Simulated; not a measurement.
# Fe2RbO6Na7, a composed functional: a self-consistent calculation at fixed positions

Program: an electronic-structure code (development build), plane waves with its own PAW datasets. The cell is a known structure type with other elements put in, at an estimated volume. It was generated, and needn't be a real material.

## Input

Lengths are in Å, energies in eV and positions fractional. Keys for the starting density, mixing and convergence are left out.

```yaml
crystal:
  lattice:
    - [0.0, 4.39173977, 0.0]
    - [5.44300719, -2.19586988, 0.0]
    - [0.19526994, 0.0, -10.75678073]
  atoms:
    - { symbol: Fe, position: [0.5833, 0.1666, 0.7589] }
    - { symbol: Fe, position: [0.4167, 0.8334, 0.2411] }
    - { symbol: Rb, position: [0.0, 0.0, 0.0] }
    - { symbol: O, position: [0.6755, 0.351, 0.6058] }
    - { symbol: O, position: [0.3245, 0.649, 0.3942] }
    - { symbol: O, position: [0.3158, 0.6316, 0.1069] }
    - { symbol: O, position: [0.6842, 0.3684, 0.8931] }
    - { symbol: Na, position: [0.2728, 0.5456, 0.8967] }
    - { symbol: Na, position: [0.7272, 0.4544, 0.1033] }
    - { symbol: Na, position: [0.5, 0.0, 0.5] }
    - { symbol: Na, position: [0.8531, 0.7062, 0.7227] }
    - { symbol: Na, position: [0.1469, 0.2938, 0.2773] }
    - { symbol: O, position: [0.417, 0.834, 0.7323] }
    - { symbol: O, position: [0.583, 0.166, 0.2677] }
    - { symbol: Na, position: [0.2352, 0.4704, 0.5934] }
    - { symbol: Na, position: [0.7648, 0.5296, 0.4066] }
kpoints:
  mp_grid: { grid: [5, 4, 2], shift: [0.5, 0.5, 0.0] }
magnetization:
  spin_polarized: false
scf:
  occupations: { method: fermi_dirac }
  lower_state_search: "off"
hamiltonian:
  pseudopotentials: { kind: paw }
  xc: { exchange: pbe, correlation: pbe }
basis:
  ecutwfc: 420
```

## Result

- Free energy: -26040.0512 eV per cell, -1627.5032 eV per atom (its zero depends on the PAW datasets)
- Energy extrapolated to zero smearing: -26039.6947 eV per cell
- Valence electrons: 140
- k-points at the start of the run: 20
- Spin: not polarised

Electrons near each atom are the smooth valence density's integral over a sphere (radii in Å: Fe 1.40, Rb 1.40, O 0.95, Na 1.40). The spheres may overlap, only waves up to 11 Å⁻¹ are summed, and the values aren't ionic charges.

| Atom | Electrons |
|---|---|
| Fe 1 | 16.31 |
| Fe 2 | 16.31 |
| Rb 3 | 7.47 |
| O 4 | 5.62 |
| O 5 | 5.62 |
| O 6 | 5.61 |
| O 7 | 5.61 |
| Na 8 | 8.43 |
| Na 9 | 8.43 |
| Na 10 | 8.42 |
| Na 11 | 8.45 |
| Na 12 | 8.45 |
| O 13 | 5.62 |
| O 14 | 5.62 |
| Na 15 | 8.46 |
| Na 16 | 8.46 |

Long-wave Fourier components of the smooth valence density, as its integral over the cell times exp(-iG·r), in electrons:

| h k l | d, Å | Re | Im |
|---|---|---|---|
| 0 0 1 | 10.757 | -3.61 | 0.00 |
| 0 1 0 | 5.442 | -15.1 | 0.00 |
| 0 0 2 | 5.378 | -24.0 | 0.00 |
| 0 1 1 | 4.892 | 9.11 | 0.00 |
| 0 1 -1 | 4.821 | -9.66 | 0.00 |
| 1 0 0 | 4.073 | -34.3 | 0.00 |
| 1 -1 0 | 4.073 | -34.3 | 0.00 |
| 0 1 2 | 3.861 | -12.0 | 0.00 |
| 1 0 1 | 3.817 | -5.12 | 0.00 |
| 1 -1 -1 | 3.817 | -5.12 | 0.00 |
| 1 0 -1 | 3.800 | 22.4 | 0.00 |
| 1 -1 1 | 3.800 | 22.4 | 0.00 |
| 0 1 -2 | 3.791 | -16.0 | 0.00 |
| 0 0 3 | 3.586 | 1.46 | 0.00 |

This state isn't known to be the ground state.
